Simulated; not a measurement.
# Si, r2SCAN: a self-consistent calculation at fixed positions

Program: an electronic-structure code (development build), plane waves with its own PAW datasets. The system is an isolated atom, molecule or cluster in a periodic box.

## Input

Lengths are in Å, energies in eV and positions fractional. Keys for the starting density, mixing and convergence are left out.

```yaml
crystal:
  lattice:
    - [9.3928, 0.0, 0.0]
    - [0.0, 11.281534, 0.0]
    - [0.0, 0.0, 8.388557]
  atoms:
    - { symbol: Si, position: [0.445196, 0.587995, 0.659352] }
kpoints:
  mp_grid: { grid: [1, 1, 1], shift: [0.0, 0.0, 0.0] }
magnetization:
  spin_polarized: false
scf:
  occupations: { method: fermi_dirac }
  lower_state_search: "off"
hamiltonian:
  pseudopotentials: { kind: paw }
  xc: r2scan
basis:
  ecutwfc: 500
```

## Result

- Free energy: -633.4939 eV per cell, -633.4939 eV per atom (its zero depends on the PAW datasets)
- Energy extrapolated to zero smearing: -633.3030 eV per cell
- Valence electrons: 4
- k-points at the start of the run: 1
- Spin: not polarised

Electrons near each atom are the smooth valence density's integral over a sphere (radii in Å: Si 1.40). The spheres may overlap, only waves up to 11 Å⁻¹ are summed, and the values aren't ionic charges.

| Atom | Electrons |
|---|---|
| Si 1 | 2.53 |

Long-wave Fourier components of the smooth valence density, as its integral over the cell times exp(-iG·r), in electrons:

| h k l | d, Å | Re | Im |
|---|---|---|---|
| 0 1 0 | 11.281 | -3.06 | 1.89 |
| 1 0 0 | 9.393 | -3.23 | -1.16 |
| 0 0 1 | 8.389 | -1.79 | 2.79 |
| 1 1 0 | 7.218 | 3.03 | -0.64 |
| 1 -1 0 | 7.218 | 1.93 | 2.42 |
| 0 1 1 | 6.732 | 0.05 | -2.98 |
| 0 1 -1 | 6.732 | 2.69 | 1.29 |
| 1 0 1 | 6.257 | 2.26 | -1.74 |
| 1 0 -1 | 6.257 | 0.64 | 2.78 |
| 0 2 0 | 5.641 | 1.18 | -2.35 |
| 1 1 1 | 5.471 | -0.91 | 2.41 |
| 1 1 -1 | 5.471 | -1.81 | -1.83 |
| 1 -1 1 | 5.471 | -2.56 | 0.27 |
| 1 -1 -1 | 5.471 | 0.83 | -2.44 |

This state isn't known to be the ground state.
